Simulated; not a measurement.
# Sr2Cu3S2O2, a composed functional: a self-consistent calculation at fixed positions

Program: an electronic-structure code (development build), plane waves with its own PAW datasets. The cell is strained, with displaced atoms. It was generated, and needn't be a real material.

## Input

Lengths are in Å, energies in eV and positions fractional. Keys for the starting density, mixing and convergence are left out.

```yaml
crystal:
  lattice:
    - [-0.058313, 3.898345, 0.006859]
    - [3.891941, -0.058313, -0.061042]
    - [2.058655, 1.904079, -9.256531]
  atoms:
    - { symbol: Sr, position: [0.58973, 0.620763, 0.808371] }
    - { symbol: Sr, position: [0.406483, 0.359421, 0.191743] }
    - { symbol: Cu, position: [0.012433, 0.955968, 0.002983] }
    - { symbol: S, position: [0.152925, 0.160066, 0.664996] }
    - { symbol: S, position: [0.801406, 0.797605, 0.348479] }
    - { symbol: Cu, position: [0.2435, 0.733213, 0.498615] }
    - { symbol: Cu, position: [0.750996, 0.260832, 0.509365] }
    - { symbol: O, position: [0.005548, 0.512202, 0.991661] }
    - { symbol: O, position: [0.512795, 0.998901, 0.993489] }
kpoints:
  mp_grid: { grid: [3, 3, 1], shift: [0, 0, 0] }
magnetization:
  spin_polarized: false
scf:
  occupations: { method: fermi_dirac }
hamiltonian:
  pseudopotentials: { kind: paw }
  xc:
    exchange: pbe
    correlation: pbe
    exx: { coeff: 0.459, omega: 0.122 }
basis:
  ecutwfc: 420
```

## Result

The hybrid ran on the mesh above. Its free energy and density were then corrected to a 5×5×2 mesh, by adding the change that a PBE run showed between the two meshes.

- Free energy: -29916.2866 eV per cell, -3324.0318 eV per atom (its zero depends on the PAW datasets)
- Valence electrons: 101
- k-points at the start of the run: 5
- Spin: not polarised

Electrons near each atom are the smooth valence density's integral over a sphere (radii in Å: Sr 1.40, Cu 1.40, S 1.32, O 0.95). The spheres may overlap, only waves up to 11 Å⁻¹ are summed, and the values aren't ionic charges.

| Atom | Electrons |
|---|---|
| Sr 1 | 8.08 |
| Sr 2 | 8.03 |
| Cu 3 | 19.35 |
| S 4 | 5.50 |
| S 5 | 5.51 |
| Cu 6 | 18.65 |
| Cu 7 | 18.69 |
| O 8 | 5.76 |
| O 9 | 5.72 |

Long-wave Fourier components of the smooth valence density, as its integral over the cell times exp(-iG·r), in electrons:

| h k l | d, Å | Re | Im |
|---|---|---|---|
| 0 0 1 | 9.226 | -6.21 | 1.42 |
| 0 0 2 | 4.613 | 47.5 | -0.96 |
| 0 1 1 | 3.830 | 12.2 | 4.07 |
| 1 0 0 | 3.815 | 9.94 | -0.61 |
| 1 0 1 | 3.811 | 8.09 | -0.95 |
| 0 1 0 | 3.782 | 7.51 | 4.63 |
| 0 1 2 | 3.334 | 3.82 | 3.69 |
| 1 0 -1 | 3.296 | 11.4 | -1.81 |
| 1 0 2 | 3.288 | 14.2 | -1.89 |
| 0 1 -1 | 3.242 | 14.5 | 4.15 |
| 0 0 3 | 3.075 | -8.58 | 1.97 |
| 1 -1 0 | 2.795 | -11.0 | -5.02 |
| 0 1 3 | 2.719 | 28.9 | 3.41 |
| 1 1 1 | 2.713 | -10.4 | 4.20 |

This state isn't known to be the ground state.
